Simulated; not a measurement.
# In5IrYb, PBEsol: a self-consistent calculation at fixed positions

Program: an electronic-structure code (development build), plane waves with its own PAW datasets. The cell matches entry 7222791 of the Crystallography Open Database, at 1.003 times its volume per atom.

## Input

Lengths are in Å, energies in eV and positions fractional. Keys for the starting density, mixing and convergence are left out.

```yaml
crystal:
  lattice:
    - [4.624083, 0.0, 0.0]
    - [0.0, 4.624083, 0.0]
    - [0.0, 0.0, 7.409284]
  atoms:
    - { symbol: In, position: [0.5, 0.5, 0.0] }
    - { symbol: Ir, position: [0.0, 0.0, 0.5] }
    - { symbol: In, position: [0.5, 0.0, 0.29974] }
    - { symbol: In, position: [0.0, 0.5, 0.29974] }
    - { symbol: In, position: [0.5, 0.0, 0.70026] }
    - { symbol: In, position: [0.0, 0.5, 0.70026] }
    - { symbol: Yb, position: [0.0, 0.0, 0.0] }
kpoints:
  mp_grid: { grid: [4, 4, 3], shift: [0.0, 0.0, 0.5] }
magnetization:
  spin_polarized: false
scf:
  occupations: { method: gaussian, width: 0.0621 }
  lower_state_search: "off"
hamiltonian:
  pseudopotentials: { kind: paw }
  xc: pbesol
basis:
  ecutwfc: 420
```

## Result

- Free energy: -53104.9943 eV per cell, -7586.4278 eV per atom (its zero depends on the PAW datasets)
- Energy extrapolated to zero smearing: -53104.9901 eV per cell
- Valence electrons: 106
- k-points at the start of the run: 12
- Spin: not polarised

Electrons near each atom are the smooth valence density's integral over a sphere (radii in Å: In 1.40, Ir 1.40, Yb 1.40). The spheres may overlap, only waves up to 11 Å⁻¹ are summed, and the values aren't ionic charges.

| Atom | Electrons |
|---|---|
| In 1 | 11.51 |
| Ir 2 | 16.04 |
| In 3 | 11.56 |
| In 4 | 11.56 |
| In 5 | 11.56 |
| In 6 | 11.56 |
| Yb 7 | 22.10 |

Long-wave Fourier components of the smooth valence density, as the integral over the cell of the density times exp(-iG·r), in electrons:

| h k l | d, Å | Re | Im |
|---|---|---|---|
| 0 0 1 | 7.409 | 4.02 | 0.00 |
| 0 1 0 | 4.624 | 23.4 | 0.00 |
| 1 0 0 | 4.624 | 23.4 | 0.00 |
| 0 1 1 | 3.923 | -2.85 | 0.00 |
| 0 1 -1 | 3.923 | -2.85 | 0.00 |
| 1 0 1 | 3.923 | -2.85 | 0.00 |
| 1 0 -1 | 3.923 | -2.85 | 0.00 |
| 0 0 2 | 3.705 | 10.4 | 0.00 |
| 1 1 0 | 3.270 | 3.65 | 0.00 |
| 1 -1 0 | 3.270 | 3.65 | 0.00 |
| 1 1 1 | 2.991 | 23.2 | 0.00 |
| 1 1 -1 | 2.991 | 23.2 | 0.00 |
| 1 -1 1 | 2.991 | 23.2 | 0.00 |
| 1 -1 -1 | 2.991 | 23.2 | 0.00 |

This state isn't known to be the ground state.
